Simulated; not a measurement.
# SeLu, r2SCAN: a self-consistent calculation at fixed positions

Program: an electronic-structure code (development build), plane waves with its own PAW datasets. The cell is strained, with displaced atoms. It was generated, and needn't be a real material.

## Input

Lengths are in Å, energies in eV and positions fractional. Keys for the starting density, mixing and convergence are left out.

```yaml
crystal:
  lattice:
    - [0.09336, 2.750928, 2.757094]
    - [2.874305, 0.052726, 2.797729]
    - [2.895252, 2.81251, 0.031778]
  atoms:
    - { symbol: Se, position: [0.48947, 0.509491, 0.461852] }
    - { symbol: Lu, position: [0.992226, 0.997271, 0.007323] }
kpoints:
  mp_grid: { grid: [6, 6, 6], shift: [0.0, 0.0, 0.5] }
magnetization:
  spin_polarized: false
scf:
  occupations: { method: gaussian, width: 0.2886 }
  lower_state_search: "off"
hamiltonian:
  pseudopotentials: { kind: paw }
  xc: r2scan
basis:
  ecutwfc: 500
```

## Result

- Free energy: -20225.2543 eV per cell, -10112.6271 eV per atom (its zero depends on the PAW datasets)
- Energy extrapolated to zero smearing: -20225.2385 eV per cell
- Valence electrons: 41
- k-points at the start of the run: 108
- Spin: not polarised

Electrons near each atom are the smooth valence density's integral over a sphere (radii in Å: Se 1.40, Lu 1.40). The spheres may overlap, only waves up to 11 Å⁻¹ are summed, and the values aren't ionic charges.

| Atom | Electrons |
|---|---|
| Se 1 | 15.36 |
| Lu 2 | 22.98 |

Long-wave Fourier components of the smooth valence density, as its integral over the cell times exp(-iG·r), in electrons:

| h k l | d, Å | Re | Im |
|---|---|---|---|
| 1 1 1 | 3.282 | 6.86 | -2.48 |
| 0 0 1 | 3.234 | 6.77 | -3.58 |
| 0 1 0 | 3.201 | 6.45 | 0.99 |
| 1 0 0 | 3.140 | 6.38 | 0.11 |
| 0 1 1 | 2.836 | 27.0 | 1.39 |
| 1 1 0 | 2.761 | 26.6 | 1.14 |
| 1 0 1 | 2.754 | 26.1 | 3.13 |
| 1 1 2 | 2.017 | 19.6 | 3.36 |
| 1 2 1 | 2.004 | 20.2 | 1.92 |
| 0 1 -1 | 1.954 | 19.5 | -1.48 |
| 1 0 -1 | 1.953 | 19.7 | -0.16 |
| 2 1 1 | 1.946 | 19.3 | 3.17 |
| 1 -1 0 | 1.936 | 19.6 | 1.33 |
| 1 2 2 | 1.733 | 4.63 | -2.83 |

This state isn't known to be the ground state.
